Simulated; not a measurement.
# DyPd3BCd4Cl4, PBE: a self-consistent calculation at fixed positions

Program: an electronic-structure code (development build), plane waves with its own PAW datasets. The cell is a stack of two films. It was generated, and needn't be a real material.

## Input

Lengths are in Å, energies in eV and positions fractional. Keys for the starting density, mixing and convergence are left out.

```yaml
crystal:
  lattice:
    - [4.040444, -0.032516, -0.003459]
    - [0.032516, -4.070499, -0.022368]
    - [-0.014726, 0.095235, 17.276185]
  atoms:
    - { symbol: Dy, position: [0.623329, 0.119848, 0.060958] }
    - { symbol: Pd, position: [0.089879, 0.603607, 0.057696] }
    - { symbol: Pd, position: [0.1219, 0.118222, 0.18071] }
    - { symbol: Pd, position: [0.577865, 0.578355, 0.172607] }
    - { symbol: B, position: [0.06113, 0.591087, 0.178677] }
    - { symbol: Cd, position: [0.106013, 0.375464, 0.78997] }
    - { symbol: Cd, position: [0.095852, 0.928483, 0.427498] }
    - { symbol: Cd, position: [0.649456, 0.871319, 0.795579] }
    - { symbol: Cd, position: [0.560098, 0.404235, 0.428349] }
    - { symbol: Cl, position: [0.372845, 0.65113, 0.907447] }
    - { symbol: Cl, position: [0.360798, 0.652898, 0.535245] }
    - { symbol: Cl, position: [0.911276, 0.14266, 0.313234] }
    - { symbol: Cl, position: [0.847478, 0.128469, 0.68327] }
kpoints:
  mp_grid: { grid: [5, 5, 1], shift: [0.5, 0.5, 0.0] }
magnetization:
  spin_polarized: false
scf:
  occupations: { method: fermi_dirac }
  lower_state_search: "off"
hamiltonian:
  pseudopotentials: { kind: paw }
  xc: pbe
basis:
  ecutwfc: 420
```

## Result

- Free energy: -69012.2296 eV per cell, -5308.6330 eV per atom (its zero depends on the PAW datasets)
- Energy extrapolated to zero smearing: -69011.7592 eV per cell
- Valence electrons: 185
- k-points at the start of the run: 13
- Spin: not polarised

Electrons near each atom are the smooth valence density's integral over a sphere (radii in Å: Dy 1.40, Pd 1.40, B 1.15, Cd 1.40, Cl 1.28). The spheres may overlap, only waves up to 11 Å⁻¹ are summed, and the values aren't ionic charges.

| Atom | Electrons |
|---|---|
| Dy 1 | 18.06 |
| Pd 2 | 17.48 |
| Pd 3 | 17.68 |
| Pd 4 | 17.70 |
| B 5 | 3.40 |
| Cd 6 | 18.89 |
| Cd 7 | 18.94 |
| Cd 8 | 18.91 |
| Cd 9 | 18.95 |
| Cl 10 | 6.25 |
| Cl 11 | 6.33 |
| Cl 12 | 6.32 |
| Cl 13 | 6.32 |

Long-wave Fourier components of the smooth valence density, as its integral over the cell times exp(-iG·r), in electrons:

| h k l | d, Å | Re | Im |
|---|---|---|---|
| 0 0 1 | 17.275 | 20.4 | -22.1 |
| 0 0 2 | 8.638 | -5.66 | -1.50 |
| 0 0 3 | 5.758 | -46.5 | -72.4 |
| 0 0 4 | 4.319 | 0.63 | 2.36 |
| 0 1 0 | 4.070 | -2.15 | -4.82 |
| 1 0 0 | 4.040 | 2.40 | -1.54 |
| 0 1 -1 | 3.971 | 1.66 | 2.57 |
| 0 1 1 | 3.952 | -12.2 | 2.56 |
| 1 0 -1 | 3.935 | 4.90 | 3.35 |
| 1 0 1 | 3.933 | -5.11 | 3.66 |
| 0 1 -2 | 3.697 | -1.94 | 5.82 |
| 0 1 2 | 3.666 | -8.64 | 11.8 |
| 1 0 -2 | 3.662 | -14.3 | -7.16 |
| 1 0 2 | 3.657 | -8.99 | -7.89 |

This state isn't known to be the ground state.
